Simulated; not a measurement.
# F6PdCs2, a composed functional: a self-consistent calculation at fixed positions

Program: an electronic-structure code (development build), plane waves with its own PAW datasets. The cell is strained, with displaced atoms. It was generated, and needn't be a real material.

## Input

Lengths are in Å, energies in eV and positions fractional. Keys for the starting density, mixing and convergence are left out.

```yaml
crystal:
  lattice:
    - [-0.07426, 4.382962, 4.253013]
    - [4.50863, -0.058587, 4.237339]
    - [4.52243, 4.381088, -0.072386]
  atoms:
    - { symbol: F, position: [0.775043, 0.215734, 0.202724] }
    - { symbol: F, position: [0.214289, 0.781126, 0.207799] }
    - { symbol: F, position: [0.205275, 0.79831, 0.788388] }
    - { symbol: F, position: [0.792326, 0.207569, 0.782795] }
    - { symbol: F, position: [0.206949, 0.226007, 0.785107] }
    - { symbol: F, position: [0.804427, 0.787089, 0.197772] }
    - { symbol: Pd, position: [0.985669, 0.002539, 0.00815] }
    - { symbol: Cs, position: [0.23584, 0.258176, 0.25046] }
    - { symbol: Cs, position: [0.742705, 0.755922, 0.741618] }
kpoints:
  mp_grid: { grid: [4, 4, 4], shift: [0.0, 0.5, 0.0] }
magnetization:
  spin_polarized: false
scf:
  occupations: { method: fermi_dirac }
  lower_state_search: "off"
hamiltonian:
  pseudopotentials: { kind: paw }
  xc: { exchange: b88, correlation: none }
basis:
  ecutwfc: 420
```

## Result

- Free energy: -22958.4510 eV per cell, -2550.9390 eV per atom (its zero depends on the PAW datasets)
- Energy extrapolated to zero smearing: -22958.4510 eV per cell
- Valence electrons: 78
- k-points at the start of the run: 32
- Spin: not polarised

Electrons near each atom are the smooth valence density's integral over a sphere (radii in Å: F 0.96, Pd 1.40, Cs 1.40). The spheres may overlap, only waves up to 11 Å⁻¹ are summed, and the values aren't ionic charges.

| Atom | Electrons |
|---|---|
| F 1 | 6.73 |
| F 2 | 6.71 |
| F 3 | 6.69 |
| F 4 | 6.73 |
| F 5 | 6.71 |
| F 6 | 6.86 |
| Pd 7 | 18.96 |
| Cs 8 | 6.70 |
| Cs 9 | 6.69 |

Long-wave Fourier components of the smooth valence density, as its integral over the cell times exp(-iG·r), in electrons:

| h k l | d, Å | Re | Im |
|---|---|---|---|
| 0 0 1 | 5.127 | 24.5 | -0.32 |
| 1 0 0 | 5.126 | 24.9 | 1.22 |
| 0 1 0 | 5.104 | 23.5 | -0.41 |
| 1 1 1 | 5.014 | 24.9 | 0.55 |
| 0 1 1 | 4.552 | 17.9 | 0.41 |
| 1 0 1 | 4.411 | 17.7 | 0.85 |
| 1 1 0 | 4.280 | 17.8 | 2.04 |
| 1 -1 0 | 3.189 | 9.64 | 1.57 |
| 1 0 -1 | 3.150 | 10.1 | 1.86 |
| 1 1 2 | 3.146 | 10.2 | -0.93 |
| 0 1 -1 | 3.092 | 9.12 | 0.05 |
| 1 2 1 | 3.087 | 9.41 | 1.62 |
| 2 1 1 | 3.052 | 9.19 | 3.51 |
| 1 -1 -1 | 2.743 | 9.46 | 0.66 |

This state isn't known to be the ground state.
